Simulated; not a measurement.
# Au6Nb2Se4, LDA: a self-consistent calculation at fixed positions

Program: an electronic-structure code (development build), plane waves with its own PAW datasets. The cell is a known structure type with other elements put in, at an estimated volume. It was generated, and needn't be a real material.

## Input

Lengths are in Å, energies in eV and positions fractional. Keys for the starting density, mixing and convergence are left out.

```yaml
crystal:
  lattice:
    - [0.0, 4.081455, 0.0]
    - [7.731862, -2.040727, 0.0]
    - [3.517033, 0.0, -7.357092]
  atoms:
    - { symbol: Au, position: [0.68846, 0.37692, 0.55987] }
    - { symbol: Au, position: [0.31154, 0.62308, 0.44013] }
    - { symbol: Nb, position: [0.13545, 0.2709, 0.9526] }
    - { symbol: Nb, position: [0.86455, 0.7291, 0.0474] }
    - { symbol: Au, position: [0.59465, 0.1893, 0.35129] }
    - { symbol: Au, position: [0.40535, 0.8107, 0.64871] }
    - { symbol: Se, position: [0.51514, 0.03028, 0.78714] }
    - { symbol: Se, position: [0.48486, 0.96972, 0.21286] }
    - { symbol: Se, position: [0.20383, 0.40766, 0.29386] }
    - { symbol: Se, position: [0.79617, 0.59234, 0.70614] }
    - { symbol: Au, position: [0.05605, 0.1121, 0.60162] }
    - { symbol: Au, position: [0.94395, 0.8879, 0.39838] }
kpoints:
  mp_grid: { grid: [5, 3, 3], shift: [0.5, 0.5, 0.5] }
magnetization:
  spin_polarized: false
scf:
  occupations: { method: fermi_dirac }
  lower_state_search: "off"
hamiltonian:
  pseudopotentials: { kind: paw }
  xc: lda
basis:
  ecutwfc: 420
```

## Result

- Free energy: -107597.3655 eV per cell, -8966.4471 eV per atom (its zero depends on the PAW datasets)
- Energy extrapolated to zero smearing: -107597.1511 eV per cell
- Valence electrons: 204
- k-points at the start of the run: 23
- Spin: not polarised

Electrons near each atom are the smooth valence density's integral over a sphere (radii in Å: Au 1.40, Nb 1.40, Se 1.40). The spheres may overlap, only waves up to 11 Å⁻¹ are summed, and the values aren't ionic charges.

| Atom | Electrons |
|---|---|
| Au 1 | 18.18 |
| Au 2 | 18.18 |
| Nb 3 | 10.88 |
| Nb 4 | 10.88 |
| Au 5 | 18.17 |
| Au 6 | 18.17 |
| Se 7 | 15.37 |
| Se 8 | 15.37 |
| Se 9 | 15.25 |
| Se 10 | 15.25 |
| Au 11 | 18.20 |
| Au 12 | 18.20 |

Long-wave Fourier components of the smooth valence density, as its integral over the cell times exp(-iG·r), in electrons:

| h k l | d, Å | Re | Im |
|---|---|---|---|
| 0 0 1 | 7.357 | -60.3 | 0.00 |
| 0 1 0 | 6.976 | 15.7 | 0.00 |
| 0 1 1 | 6.709 | -2.32 | 0.00 |
| 0 1 -1 | 4.232 | 11.3 | 0.00 |
| 0 1 2 | 4.054 | -4.72 | 0.00 |
| 1 0 0 | 3.917 | -14.0 | 0.00 |
| 1 -1 0 | 3.917 | -14.0 | 0.00 |
| 0 2 1 | 3.862 | 15.0 | 0.00 |
| 0 0 2 | 3.679 | -9.08 | 0.00 |
| 1 0 1 | 3.646 | -7.31 | 0.00 |
| 1 -1 -1 | 3.646 | -7.31 | 0.00 |
| 0 2 0 | 3.488 | 2.36 | 0.00 |
| 0 2 2 | 3.354 | -31.0 | 0.00 |
| 1 0 -1 | 3.296 | 16.5 | 0.00 |

This state isn't known to be the ground state.
